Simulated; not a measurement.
# Li4H4Rh, r2SCAN: a self-consistent calculation at fixed positions

Program: an electronic-structure code (development build), plane waves with its own PAW datasets. The cell matches entry 4344313 of the Crystallography Open Database, at 1.049 times its volume per atom.

## Input

Lengths are in Å, energies in eV and positions fractional. Keys for the starting density, mixing and convergence are left out.

```yaml
crystal:
  lattice:
    - [-3.22024864, 3.22024864, 2.08975744]
    - [3.22024864, -3.22024864, 2.08975744]
    - [3.22024864, 3.22024864, -2.08975744]
  atoms:
    - { symbol: Li, position: [0.211, 0.395, 0.606] }
    - { symbol: Li, position: [0.395, 0.789, 0.184] }
    - { symbol: Li, position: [0.789, 0.605, 0.394] }
    - { symbol: Li, position: [0.605, 0.211, 0.816] }
    - { symbol: H, position: [0.292, 0.066, 0.358] }
    - { symbol: H, position: [0.066, 0.708, 0.774] }
    - { symbol: H, position: [0.708, 0.934, 0.642] }
    - { symbol: H, position: [0.934, 0.292, 0.226] }
    - { symbol: Rh, position: [0.0, 0.0, 0.0] }
kpoints:
  mp_grid: { grid: [5, 5, 4], shift: [0.5, 0.5, 0.5] }
magnetization:
  spin_polarized: false
scf:
  occupations: { method: fermi_dirac }
  lower_state_search: "off"
hamiltonian:
  pseudopotentials: { kind: paw }
  xc: r2scan
basis:
  ecutwfc: 500
```

## Result

- Free energy: -7302.9458 eV per cell, -811.4384 eV per atom (its zero depends on the PAW datasets)
- Energy extrapolated to zero smearing: -7302.9166 eV per cell
- Valence electrons: 33
- k-points at the start of the run: 50
- Spin: not polarised

Electrons near each atom are the smooth valence density's integral over a sphere (radii in Å: Li 1.40, H 0.66, Rh 1.40). The spheres may overlap, only waves up to 11 Å⁻¹ are summed, and the values aren't ionic charges.

| Atom | Electrons |
|---|---|
| Li 1 | 2.76 |
| Li 2 | 2.76 |
| Li 3 | 2.76 |
| Li 4 | 2.76 |
| H 5 | 0.65 |
| H 6 | 0.65 |
| H 7 | 0.65 |
| H 8 | 0.65 |
| Rh 9 | 16.17 |

Long-wave Fourier components of the smooth valence density, as its integral over the cell times exp(-iG·r), in electrons:

| h k l | d, Å | Re | Im |
|---|---|---|---|
| 0 0 1 | 4.554 | 11.3 | 0.00 |
| 1 -1 0 | 4.554 | 11.3 | 0.00 |
| 0 1 0 | 3.506 | 10.8 | 0.00 |
| 0 1 -1 | 3.506 | 10.8 | 0.00 |
| 1 0 0 | 3.506 | 10.8 | 0.00 |
| 1 0 -1 | 3.506 | 10.8 | 0.00 |
| 1 -1 1 | 3.220 | 8.68 | 0.00 |
| 1 -1 -1 | 3.220 | 8.68 | 0.00 |
| 0 1 1 | 2.372 | 12.7 | 0.00 |
| 0 1 -2 | 2.372 | 6.71 | 0.00 |
| 1 0 1 | 2.372 | 6.71 | 0.00 |
| 1 0 -2 | 2.372 | 12.7 | 0.00 |
| 1 -2 0 | 2.372 | 6.71 | 0.00 |
| 1 -2 1 | 2.372 | 12.7 | 0.00 |

This state isn't known to be the ground state.
